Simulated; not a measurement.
# O8H4P2Rb2, r2SCAN: a self-consistent calculation at fixed positions

Program: an electronic-structure code (development build), plane waves with its own PAW datasets. The cell is a known structure type with other elements put in, at an estimated volume. It was generated, and needn't be a real material.

## Input

Lengths are in Å, energies in eV and positions fractional. Keys for the starting density, mixing and convergence are left out.

```yaml
crystal:
  lattice:
    - [7.890106, 0.0, 0.0]
    - [0.0, 6.365337, 0.0]
    - [-1.482067, 0.0, 4.635537]
  atoms:
    - { symbol: O, position: [0.3222, 0.75, 0.8447] }
    - { symbol: O, position: [0.6778, 0.25, 0.1553] }
    - { symbol: H, position: [0.348, 0.75, 0.195] }
    - { symbol: H, position: [0.652, 0.25, 0.805] }
    - { symbol: P, position: [0.237, 0.75, 0.5293] }
    - { symbol: P, position: [0.763, 0.25, 0.4707] }
    - { symbol: O, position: [0.3898, 0.75, 0.3874] }
    - { symbol: O, position: [0.6102, 0.25, 0.6126] }
    - { symbol: H, position: [0.0, 0.5, 0.5] }
    - { symbol: H, position: [0.0, 0.0, 0.5] }
    - { symbol: O, position: [0.1266, 0.554, 0.4178] }
    - { symbol: O, position: [0.8734, 0.054, 0.5822] }
    - { symbol: O, position: [0.8734, 0.446, 0.5822] }
    - { symbol: O, position: [0.1266, 0.946, 0.4178] }
    - { symbol: Rb, position: [0.26569, 0.25, 0.0354] }
    - { symbol: Rb, position: [0.73431, 0.75, 0.9646] }
kpoints:
  mp_grid: { grid: [3, 3, 4], shift: [0.5, 0.5, 0.0] }
magnetization:
  spin_polarized: false
scf:
  occupations: { method: fermi_dirac }
  lower_state_search: "off"
hamiltonian:
  pseudopotentials: { kind: paw }
  xc: r2scan
basis:
  ecutwfc: 500
```

## Result

- Free energy: -12696.2051 eV per cell, -793.5128 eV per atom (its zero depends on the PAW datasets)
- Energy extrapolated to zero smearing: -12696.2051 eV per cell
- Valence electrons: 80
- k-points at the start of the run: 14
- Spin: not polarised

Electrons near each atom are the smooth valence density's integral over a sphere (radii in Å: O 0.95, H 0.66, P 1.39, Rb 1.40). The spheres may overlap, only waves up to 11 Å⁻¹ are summed, and the values aren't ionic charges.

| Atom | Electrons |
|---|---|
| O 1 | 5.97 |
| O 2 | 5.97 |
| H 3 | 1.28 |
| H 4 | 1.28 |
| P 5 | 10.17 |
| P 6 | 10.17 |
| O 7 | 6.15 |
| O 8 | 6.15 |
| H 9 | 0.75 |
| H 10 | 0.75 |
| O 11 | 5.99 |
| O 12 | 5.99 |
| O 13 | 5.99 |
| O 14 | 5.99 |
| Rb 15 | 7.44 |
| Rb 16 | 7.44 |

Long-wave Fourier components of the smooth valence density, as the integral over the cell of the density times exp(-iG·r), in electrons:

| h k l | d, Å | Re | Im |
|---|---|---|---|
| 1 0 0 | 7.515 | 2.08 | 0.00 |
| 1 1 0 | 4.857 | 16.7 | 0.00 |
| 1 -1 0 | 4.857 | -16.7 | 0.00 |
| 0 0 1 | 4.636 | -15.5 | 0.00 |
| 1 0 -1 | 4.625 | -6.10 | 0.00 |
| 2 0 0 | 3.758 | -18.8 | 0.00 |
| 0 1 1 | 3.747 | -0.62 | 0.00 |
| 0 1 -1 | 3.747 | 0.62 | 0.00 |
| 1 1 -1 | 3.741 | -18.7 | 0.00 |
| 1 -1 -1 | 3.741 | 18.7 | 0.00 |
| 1 0 1 | 3.498 | -17.2 | 0.00 |
| 2 0 -1 | 3.484 | -2.83 | 0.00 |
| 2 1 0 | 3.236 | -9.19 | 0.00 |
| 2 -1 0 | 3.236 | 9.19 | 0.00 |

This state isn't known to be the ground state.
